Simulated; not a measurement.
# FeO3Ba, a composed functional: a self-consistent calculation at fixed positions

Program: an electronic-structure code (development build), plane waves with its own PAW datasets. The cell matches entry 4124844 of the Crystallography Open Database, at 1.028 times its volume per atom.

## Input

Lengths are in Å, energies in eV and positions fractional. Keys for the starting density, mixing and convergence are left out.

```yaml
crystal:
  lattice:
    - [4.057711, 0.0, 0.0]
    - [0.0, 4.057711, 0.0]
    - [0.0, 0.0, 4.057711]
  atoms:
    - { symbol: Fe, position: [0.5, 0.5, 0.5], spin: 4.0 }
    - { symbol: O, position: [0.5, 0.5, 0.0] }
    - { symbol: O, position: [0.0, 0.5, 0.5] }
    - { symbol: O, position: [0.5, 0.0, 0.5] }
    - { symbol: Ba, position: [0.0, 0.0, 0.0] }
kpoints:
  mp_grid: { grid: [3, 3, 3], shift: [0, 0, 0] }
magnetization:
  spin_polarized: true
scf:
  occupations: { method: methfessel_paxton, width: 0.017 }
hamiltonian:
  pseudopotentials: { kind: paw }
  xc:
    exchange: hjs_pbesol
    correlation: pbesol
    exx: { coeff: 0.265, omega: 0.191 }
basis:
  ecutwfc: 420
```

## Result

The hybrid ran on the mesh above. Its free energy and density were then corrected to a 5×5×5 mesh, by adding the change that a PBEsol run showed between the two meshes.

- Free energy: -12039.8318 eV per cell, -2407.9664 eV per atom (its zero depends on the PAW datasets)
- Valence electrons: 44
- k-points at the start of the run: 4
- Spin: collinear
- Total spin moment of the cell: about 4.1 μB

Electrons near each atom are the smooth valence density's integral over a sphere (radii in Å: Fe 1.40, O 0.95, Ba 1.40). The spheres may overlap, only waves up to 11 Å⁻¹ are summed, and the values aren't ionic charges. The spin moments are the program's own, from other spheres that don't overlap.

| Atom | Electrons | Spin moment, μB |
|---|---|---|
| Fe 1 | 15.64 | 3.75 |
| O 2 | 5.62 | -0.01 |
| O 3 | 5.62 | -0.01 |
| O 4 | 5.62 | -0.01 |
| Ba 5 | 7.39 | 0.01 |

Long-wave Fourier components of the smooth valence density, as its integral over the cell times exp(-iG·r), in electrons:

| h k l | d, Å | Re | Im |
|---|---|---|---|
| 0 0 1 | 4.058 | -12.5 | 0.00 |
| 0 1 0 | 4.058 | -12.5 | 0.00 |
| 1 0 0 | 4.058 | -12.5 | 0.00 |
| 0 1 1 | 2.869 | 9.53 | 0.00 |
| 0 1 -1 | 2.869 | 9.53 | 0.00 |
| 1 0 1 | 2.869 | 9.53 | 0.00 |
| 1 0 -1 | 2.869 | 9.53 | 0.00 |
| 1 1 0 | 2.869 | 9.53 | 0.00 |
| 1 -1 0 | 2.869 | 9.53 | 0.00 |
| 1 1 1 | 2.343 | 3.36 | 0.00 |
| 1 1 -1 | 2.343 | 3.36 | 0.00 |
| 1 -1 1 | 2.343 | 3.36 | 0.00 |
| 1 -1 -1 | 2.343 | 3.36 | 0.00 |
| 0 0 2 | 2.029 | 18.5 | 0.00 |

This state isn't known to be the ground state.
